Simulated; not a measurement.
# Cd2Au2Se4Cs2, PBE: a self-consistent calculation at fixed positions

Program: an electronic-structure code (development build), plane waves with its own PAW datasets. The cell is a known structure type with other elements put in, then strained and with its atoms displaced. It was generated, and needn't be a real material.

## Input

Lengths are in Å, energies in eV and positions fractional. Keys for the starting density, mixing and convergence are left out.

```yaml
crystal:
  lattice:
    - [6.848224, -0.009947, -0.041425]
    - [3.43473, -7.348895, -0.018085]
    - [0.037986, 0.002257, -6.176968]
  atoms:
    - { symbol: Cd, position: [0.752085, 0.014454, 0.491305] }
    - { symbol: Cd, position: [0.251824, 0.977242, 0.51228] }
    - { symbol: Au, position: [0.506654, 0.992736, 0.019359] }
    - { symbol: Au, position: [0.986287, 0.011314, 0.978481] }
    - { symbol: Se, position: [0.618338, 0.777808, 0.715858] }
    - { symbol: Se, position: [0.897883, 0.216354, 0.711631] }
    - { symbol: Se, position: [0.399184, 0.208978, 0.268224] }
    - { symbol: Se, position: [0.102233, 0.802434, 0.274783] }
    - { symbol: Cs, position: [0.237465, 0.504139, 0.758773] }
    - { symbol: Cs, position: [0.754665, 0.500139, 0.222032] }
kpoints:
  mp_grid: { grid: [3, 3, 3], shift: [0.5, 0.0, 0.5] }
magnetization:
  spin_polarized: false
scf:
  occupations: { method: methfessel_paxton, width: 0.0318 }
  lower_state_search: "off"
hamiltonian:
  pseudopotentials: { kind: paw }
  xc: pbe
basis:
  ecutwfc: 420
```

## Result

- Free energy: -76031.7379 eV per cell, -7603.1738 eV per atom (its zero depends on the PAW datasets)
- Energy extrapolated to zero smearing: -76031.7379 eV per cell
- Valence electrons: 160
- k-points at the start of the run: 14
- Spin: not polarised

Electrons near each atom are the smooth valence density's integral over a sphere (radii in Å: Cd 1.40, Au 1.40, Se 1.40, Cs 1.40). The spheres may overlap, only waves up to 11 Å⁻¹ are summed, and the values aren't ionic charges.

| Atom | Electrons |
|---|---|
| Cd 1 | 18.75 |
| Cd 2 | 18.76 |
| Au 3 | 18.05 |
| Au 4 | 18.05 |
| Se 5 | 15.09 |
| Se 6 | 15.32 |
| Se 7 | 15.31 |
| Se 8 | 15.19 |
| Cs 9 | 6.69 |
| Cs 10 | 6.69 |

Long-wave Fourier components of the smooth valence density, as its integral over the cell times exp(-iG·r), in electrons:

| h k l | d, Å | Re | Im |
|---|---|---|---|
| 0 1 0 | 7.344 | 71.4 | 0.51 |
| 1 1 0 | 6.213 | 3.72 | -0.83 |
| 1 0 0 | 6.199 | 1.53 | 3.40 |
| 0 0 1 | 6.177 | -11.3 | 0.22 |
| 0 1 -1 | 4.729 | -5.24 | 0.79 |
| 0 1 1 | 4.725 | -6.67 | -3.62 |
| 1 1 1 | 4.404 | 19.3 | 3.77 |
| 1 0 1 | 4.401 | -20.8 | 5.78 |
| 1 1 -1 | 4.357 | -28.3 | -1.47 |
| 1 0 -1 | 4.351 | 18.9 | -4.14 |
| 1 2 0 | 3.988 | 9.05 | 0.22 |
| 1 -1 0 | 3.977 | -2.05 | 1.93 |
| 0 2 0 | 3.672 | 21.6 | 1.23 |
| 2 1 0 | 3.424 | 51.5 | -1.97 |

This state isn't known to be the ground state.
